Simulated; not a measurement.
# Eu2Pd2K2F6, PBE: a self-consistent calculation at fixed positions

Program: an electronic-structure code (development build), plane waves with its own PAW datasets. The cell is a known structure type with other elements put in, then strained and with its atoms displaced. It was generated, and needn't be a real material.

## Input

Lengths are in Å, energies in eV and positions fractional. Keys for the starting density, mixing and convergence are left out.

```yaml
crystal:
  lattice:
    - [0.003622, 4.015096, 0.004354]
    - [6.778005, -2.001515, -0.006107]
    - [1.917948, -0.006178, -7.318405]
  atoms:
    - { symbol: Eu, position: [0.657038, 0.309799, 0.90948] }
    - { symbol: Eu, position: [0.415456, 0.721193, 0.080983] }
    - { symbol: Pd, position: [0.962517, 0.015525, 0.222517] }
    - { symbol: Pd, position: [0.9964, 0.999842, 0.803835] }
    - { symbol: K, position: [0.332204, 0.716209, 0.570478] }
    - { symbol: K, position: [0.634783, 0.274961, 0.451095] }
    - { symbol: F, position: [0.833985, 0.664507, 0.837621] }
    - { symbol: F, position: [0.175492, 0.334672, 0.157613] }
    - { symbol: F, position: [0.490861, 0.006732, 0.816472] }
    - { symbol: F, position: [0.503632, 0.009575, 0.225799] }
    - { symbol: F, position: [0.158134, 0.305943, 0.721122] }
    - { symbol: F, position: [0.852326, 0.710484, 0.28864] }
kpoints:
  mp_grid: { grid: [5, 3, 3], shift: [0.5, 0.5, 0.5] }
magnetization:
  spin_polarized: false
scf:
  occupations: { method: fermi_dirac }
  lower_state_search: "off"
hamiltonian:
  pseudopotentials: { kind: paw }
  xc: pbe
basis:
  ecutwfc: 420
```

## Result

- Free energy: -39395.4427 eV per cell, -3282.9536 eV per atom (its zero depends on the PAW datasets)
- Energy extrapolated to zero smearing: -39394.5259 eV per cell
- Valence electrons: 130
- k-points at the start of the run: 23
- Spin: not polarised

Electrons near each atom are the smooth valence density's integral over a sphere (radii in Å: Eu 1.40, Pd 1.40, K 1.40, F 0.96). The spheres may overlap, only waves up to 11 Å⁻¹ are summed, and the values aren't ionic charges.

| Atom | Electrons |
|---|---|
| Eu 1 | 14.85 |
| Eu 2 | 14.84 |
| Pd 3 | 17.86 |
| Pd 4 | 17.71 |
| K 5 | 7.86 |
| K 6 | 7.86 |
| F 7 | 6.70 |
| F 8 | 6.69 |
| F 9 | 6.81 |
| F 10 | 6.83 |
| F 11 | 6.75 |
| F 12 | 6.73 |

Long-wave Fourier components of the smooth valence density, as its integral over the cell times exp(-iG·r), in electrons:

| h k l | d, Å | Re | Im |
|---|---|---|---|
| 0 0 1 | 7.317 | 27.7 | 0.76 |
| 0 1 0 | 6.557 | 24.4 | -1.35 |
| 0 1 1 | 5.649 | 14.2 | -3.16 |
| 0 1 -1 | 4.363 | -4.10 | 3.74 |
| 1 0 0 | 3.842 | 4.49 | 6.05 |
| 1 -1 0 | 3.837 | 9.49 | 4.67 |
| 0 0 2 | 3.659 | -29.0 | 6.45 |
| 0 1 2 | 3.609 | -18.2 | 6.83 |
| 1 -1 -1 | 3.510 | -6.95 | 5.02 |
| 1 0 1 | 3.507 | -2.77 | 4.95 |
| 0 2 1 | 3.324 | -1.84 | 2.64 |
| 1 0 -1 | 3.304 | -1.90 | 1.64 |
| 1 -1 1 | 3.296 | 13.7 | 1.01 |
| 0 2 0 | 3.279 | -6.16 | 0.27 |

This state isn't known to be the ground state.
